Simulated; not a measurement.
# Al3Ni3CoPt2Cr, r2SCAN +U: a self-consistent calculation at fixed positions

Program: an electronic-structure code (development build), plane waves with its own PAW datasets. The cell is a stack of two films. It was generated, and needn't be a real material.

## Input

Lengths are in Å, energies in eV and positions fractional. Keys for the starting density, mixing and convergence are left out.

```yaml
crystal:
  lattice:
    - [3.345221, -0.015478, -0.002055]
    - [0.015309, -3.352482, -0.01816]
    - [-0.007381, 0.065933, 11.990516]
  atoms:
    - { symbol: Al, position: [0.95829, 0.123667, 0.139829] }
    - { symbol: Al, position: [0.858561, 0.211835, 0.332217] }
    - { symbol: Al, position: [0.901525, 0.17164, 0.491051] }
    - { symbol: Ni, position: [0.365684, 0.637199, 0.040788], spin: 2.0 }
    - { symbol: Ni, position: [0.416814, 0.6751, 0.228605], spin: 2.0 }
    - { symbol: Ni, position: [0.358845, 0.682133, 0.410862], spin: 2.0 }
    - { symbol: Co, position: [0.28974, 0.636509, 0.874448], spin: 3.0 }
    - { symbol: Pt, position: [0.76003, 0.129868, 0.846338] }
    - { symbol: Pt, position: [0.306389, 0.144996, 0.652975] }
    - { symbol: Cr, position: [0.807375, 0.662151, 0.662259], spin: 3.0 }
kpoints:
  mp_grid: { grid: [5, 5, 2], shift: [0.0, 0.0, 0.0] }
magnetization:
  spin_polarized: true
scf:
  occupations: { method: fermi_dirac }
hamiltonian:
  pseudopotentials: { kind: paw }
  xc: r2scan
  hubbard:
    projectors: all-electron-ortho-atomic
    sites:
      - { species: Co, l: d, u_eff: 4.72 }
      - { species: Ni, l: d, u_eff: 1.53 }
basis:
  ecutwfc: 500
```

## Result

- Free energy: -52736.0300 eV per cell, -5273.6030 eV per atom (its zero depends on the PAW datasets)
- Energy extrapolated to zero smearing: -52735.9320 eV per cell
- Valence electrons: 130
- k-points at the start of the run: 26
- Spin: collinear
- Total spin moment of the cell: about 6.1 μB

Electrons near each atom are the smooth valence density's integral over a sphere (radii in Å: Al 1.40, Ni 1.38, Co 1.39, Pt 1.40, Cr 1.40). The spheres may overlap, only waves up to 11 Å⁻¹ are summed, and the values aren't ionic charges. The spin moments are the program's own, from other spheres that don't overlap.

| Atom | Electrons | Spin moment, μB |
|---|---|---|
| Al 1 | 2.26 | -0.01 |
| Al 2 | 2.80 | 0.00 |
| Al 3 | 2.89 | 0.00 |
| Ni 4 | 17.97 | 0.26 |
| Ni 5 | 18.03 | 0.00 |
| Ni 6 | 17.99 | 0.07 |
| Co 7 | 17.28 | 1.91 |
| Pt 8 | 17.27 | 0.22 |
| Pt 9 | 17.55 | 0.16 |
| Cr 10 | 13.98 | 2.93 |

Long-wave Fourier components of the smooth valence density, as its integral over the cell times exp(-iG·r), in electrons:

| h k l | d, Å | Re | Im |
|---|---|---|---|
| 0 0 1 | 11.990 | 6.71 | 16.0 |
| 0 0 2 | 5.995 | -10.4 | 6.85 |
| 0 0 3 | 3.997 | 6.41 | 5.01 |
| 0 1 0 | 3.352 | -19.1 | 35.2 |
| 1 0 0 | 3.345 | -32.3 | -30.5 |
| 0 1 -1 | 3.238 | -29.2 | -8.34 |
| 1 0 -1 | 3.223 | 9.47 | -19.7 |
| 1 0 1 | 3.221 | -19.3 | 13.0 |
| 0 1 1 | 3.219 | 13.6 | 18.1 |
| 0 0 4 | 2.998 | -24.6 | 13.1 |
| 0 1 -2 | 2.940 | -1.00 | 6.92 |
| 1 0 -2 | 2.923 | -3.31 | -8.79 |
| 1 0 2 | 2.920 | 2.33 | -13.2 |
| 0 1 2 | 2.912 | -12.3 | 2.13 |

This state isn't known to be the ground state.
